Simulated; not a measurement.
# La6Sb2O6, r2SCAN: a self-consistent calculation at fixed positions

Program: an electronic-structure code (development build), plane waves with its own PAW datasets. The cell is strained, with displaced atoms. It was generated, and needn't be a real material.

## Input

Lengths are in Å, energies in eV and positions fractional. Keys for the starting density, mixing and convergence are left out.

```yaml
crystal:
  lattice:
    - [-0.044364, 4.041244, -0.029712]
    - [6.991794, -2.095495, 0.073649]
    - [-1.149342, 2.110217, -10.980372]
  atoms:
    - { symbol: La, position: [0.627438, 0.782627, 0.556245] }
    - { symbol: La, position: [0.367025, 0.200639, 0.440004] }
    - { symbol: La, position: [0.610873, 0.354227, 0.110254] }
    - { symbol: La, position: [0.362371, 0.649399, 0.906673] }
    - { symbol: La, position: [0.179149, 0.111224, 0.796502] }
    - { symbol: La, position: [0.801254, 0.890427, 0.201668] }
    - { symbol: Sb, position: [0.143968, 0.550779, 0.313515] }
    - { symbol: Sb, position: [0.860215, 0.430392, 0.687501] }
    - { symbol: O, position: [0.159448, 0.974692, 0.587071] }
    - { symbol: O, position: [0.808131, 0.035672, 0.412471] }
    - { symbol: O, position: [0.473923, 0.085572, 0.196363] }
    - { symbol: O, position: [0.5382, 0.932692, 0.790021] }
    - { symbol: O, position: [0.162336, 0.310402, 0.989182] }
    - { symbol: O, position: [0.839912, 0.680443, 0.00401] }
kpoints:
  mp_grid: { grid: [5, 3, 2], shift: [0.5, 0.0, 0.5] }
magnetization:
  spin_polarized: false
scf:
  occupations: { method: fermi_dirac }
  lower_state_search: "off"
hamiltonian:
  pseudopotentials: { kind: paw }
  xc: r2scan
basis:
  ecutwfc: 500
```

## Result

- Free energy: -54024.4815 eV per cell, -3858.8915 eV per atom (its zero depends on the PAW datasets)
- Energy extrapolated to zero smearing: -54024.4778 eV per cell
- Valence electrons: 132
- k-points at the start of the run: 15
- Spin: not polarised

Electrons near each atom are the smooth valence density's integral over a sphere (radii in Å: La 1.40, Sb 1.40, O 0.95). The spheres may overlap, only waves up to 11 Å⁻¹ are summed, and the values aren't ionic charges.

| Atom | Electrons |
|---|---|
| La 1 | 8.17 |
| La 2 | 8.23 |
| La 3 | 8.32 |
| La 4 | 8.27 |
| La 5 | 8.30 |
| La 6 | 8.25 |
| Sb 7 | 13.29 |
| Sb 8 | 13.26 |
| O 9 | 5.73 |
| O 10 | 5.74 |
| O 11 | 5.74 |
| O 12 | 5.70 |
| O 13 | 5.69 |
| O 14 | 5.73 |

Long-wave Fourier components of the smooth valence density, as its integral over the cell times exp(-iG·r), in electrons:

| h k l | d, Å | Re | Im |
|---|---|---|---|
| 0 0 1 | 10.955 | -2.82 | -0.54 |
| 0 1 0 | 6.926 | -0.82 | -2.36 |
| 0 1 -1 | 6.170 | -9.91 | -0.45 |
| 0 1 1 | 5.582 | -9.95 | 1.57 |
| 0 0 2 | 5.477 | -7.94 | -0.53 |
| 0 1 -2 | 4.547 | 2.72 | 2.82 |
| 0 1 2 | 4.082 | -3.16 | 1.84 |
| 1 -1 1 | 3.869 | 7.81 | -1.04 |
| 1 0 0 | 3.811 | 2.09 | 0.06 |
| 1 -1 0 | 3.810 | -3.69 | 1.66 |
| 1 0 1 | 3.788 | -5.09 | 1.32 |
| 0 0 3 | 3.652 | 5.44 | -0.30 |
| 1 -1 2 | 3.506 | 0.84 | -1.47 |
| 0 2 0 | 3.463 | 12.9 | -0.85 |

This state isn't known to be the ground state.
